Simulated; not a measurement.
# Al2Rh, HSE06: a self-consistent calculation at fixed positions

Program: an electronic-structure code (development build), plane waves with its own PAW datasets. The cell is a known structure type with other elements put in, at an estimated volume. It was generated, and needn't be a real material.

## Input

Lengths are in Å, energies in eV and positions fractional. Keys for the starting density, mixing and convergence are left out.

```yaml
crystal:
  lattice:
    - [3.926476, 0.0, 0.0]
    - [-1.963238, 3.400428, 0.0]
    - [0.0, 0.0, 3.724246]
  atoms:
    - { symbol: Al, position: [0.3333, 0.6667, 0.5] }
    - { symbol: Al, position: [0.6666, 0.3333, 0.5] }
    - { symbol: Rh, position: [0.0, 0.0, 0.0] }
kpoints:
  mp_grid: { grid: [3, 3, 3], shift: [0, 0, 0] }
magnetization:
  spin_polarized: false
scf:
  occupations: { method: fermi_dirac }
hamiltonian:
  pseudopotentials: { kind: paw }
  xc: hse06
basis:
  ecutwfc: 420
```

## Result

The hybrid ran on the mesh above. Its free energy and density were then corrected to a 5×5×5 mesh, by adding the change that a PBE run showed between the two meshes.

- Free energy: -7479.2983 eV per cell, -2493.0994 eV per atom (its zero depends on the PAW datasets)
- Valence electrons: 23
- k-points at the start of the run: 8
- Spin: not polarised

Electrons near each atom are the smooth valence density's integral over a sphere (radii in Å: Al 1.40, Rh 1.40). The spheres may overlap, only waves up to 11 Å⁻¹ are summed, and the values aren't ionic charges.

| Atom | Electrons |
|---|---|
| Al 1 | 2.43 |
| Al 2 | 2.43 |
| Rh 3 | 16.07 |

Long-wave Fourier components of the smooth valence density, as its integral over the cell times exp(-iG·r), in electrons:

| h k l | d, Å | Re | Im |
|---|---|---|---|
| 0 0 1 | 3.724 | 10.5 | 0.00 |
| 0 1 0 | 3.400 | 11.0 | 0.00 |
| 1 0 0 | 3.400 | 11.0 | 0.00 |
| 1 -1 0 | 3.400 | 11.0 | 0.00 |
| 0 1 1 | 2.511 | 9.14 | 0.00 |
| 0 1 -1 | 2.511 | 9.14 | 0.00 |
| 1 0 1 | 2.511 | 9.14 | 0.00 |
| 1 0 -1 | 2.511 | 9.14 | 0.00 |
| 1 -1 1 | 2.511 | 9.14 | 0.00 |
| 1 -1 -1 | 2.511 | 9.14 | 0.00 |
| 1 1 0 | 1.963 | 6.10 | 0.00 |
| 1 -2 0 | 1.963 | 6.10 | 0.00 |
| 2 -1 0 | 1.963 | 6.10 | 0.00 |
| 0 0 2 | 1.862 | 5.89 | 0.00 |

This state isn't known to be the ground state.
